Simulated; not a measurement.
# Rb2Sc2S4, PBE: a self-consistent calculation at fixed positions

Program: an electronic-structure code (development build), plane waves with its own PAW datasets. The cell is a slab in vacuum. It was generated, and needn't be a real material.

## Input

Lengths are in Å, energies in eV and positions fractional. Keys for the starting density, mixing and convergence are left out.

```yaml
crystal:
  lattice:
    - [7.957402, 0.0, 0.0]
    - [-1.801988, 6.308299, 0.0]
    - [0.0, 0.0, 19.71553915]
  atoms:
    - { symbol: Rb, position: [0.99176, 0.245442, 0.45419313] }
    - { symbol: Rb, position: [0.98609, 0.73648, 0.55167346] }
    - { symbol: Sc, position: [0.49522, 0.742028, 0.44668896] }
    - { symbol: Sc, position: [0.49907, 0.24632, 0.54616914] }
    - { symbol: S, position: [0.69256, 0.469048, 0.44635131] }
    - { symbol: S, position: [0.670264, 0.9956, 0.54839971] }
    - { symbol: S, position: [0.314153, 0.051594, 0.45220172] }
    - { symbol: S, position: [0.304557, 0.509596, 0.55364869] }
kpoints:
  mp_grid: { grid: [3, 3, 1], shift: [0.0, 0.5, 0.0] }
magnetization:
  spin_polarized: false
scf:
  occupations: { method: fermi_dirac }
hamiltonian:
  pseudopotentials: { kind: paw }
  xc: pbe
basis:
  ecutwfc: 420
```

## Result

- Free energy: -14423.4158 eV per cell, -1802.9270 eV per atom (its zero depends on the PAW datasets)
- Energy extrapolated to zero smearing: -14423.4154 eV per cell
- Valence electrons: 64
- k-points at the start of the run: 5
- Spin: not polarised

Electrons near each atom are the smooth valence density's integral over a sphere (radii in Å: Rb 1.40, Sc 1.40, S 1.32). The spheres may overlap, only waves up to 11 Å⁻¹ are summed, and the values aren't ionic charges.

| Atom | Electrons |
|---|---|
| Rb 1 | 7.48 |
| Rb 2 | 7.46 |
| Sc 3 | 9.23 |
| Sc 4 | 9.52 |
| S 5 | 5.24 |
| S 6 | 5.30 |
| S 7 | 5.26 |
| S 8 | 5.23 |

Long-wave Fourier components of the smooth valence density, as its integral over the cell times exp(-iG·r), in electrons:

| h k l | d, Å | Re | Im |
|---|---|---|---|
| 0 0 1 | 19.715 | -59.8 | -0.11 |
| 0 0 2 | 9.858 | 48.3 | 0.19 |
| 1 0 0 | 7.651 | -12.7 | 0.42 |
| 1 0 1 | 7.133 | 12.2 | 0.10 |
| 1 0 -1 | 7.133 | 11.5 | -0.88 |
| 0 0 3 | 6.572 | -32.4 | -0.20 |
| 0 1 0 | 6.308 | -0.83 | -2.32 |
| 1 0 2 | 6.044 | -10.2 | -0.49 |
| 1 0 -2 | 6.044 | -9.14 | 1.09 |
| 0 1 1 | 6.008 | 0.83 | 2.38 |
| 0 1 -1 | 6.008 | 0.48 | 2.33 |
| 1 -1 0 | 5.695 | -0.55 | -0.75 |
| 1 -1 1 | 5.472 | 3.57 | 0.30 |
| 1 -1 -1 | 5.472 | -2.47 | 1.19 |

This state isn't known to be the ground state.
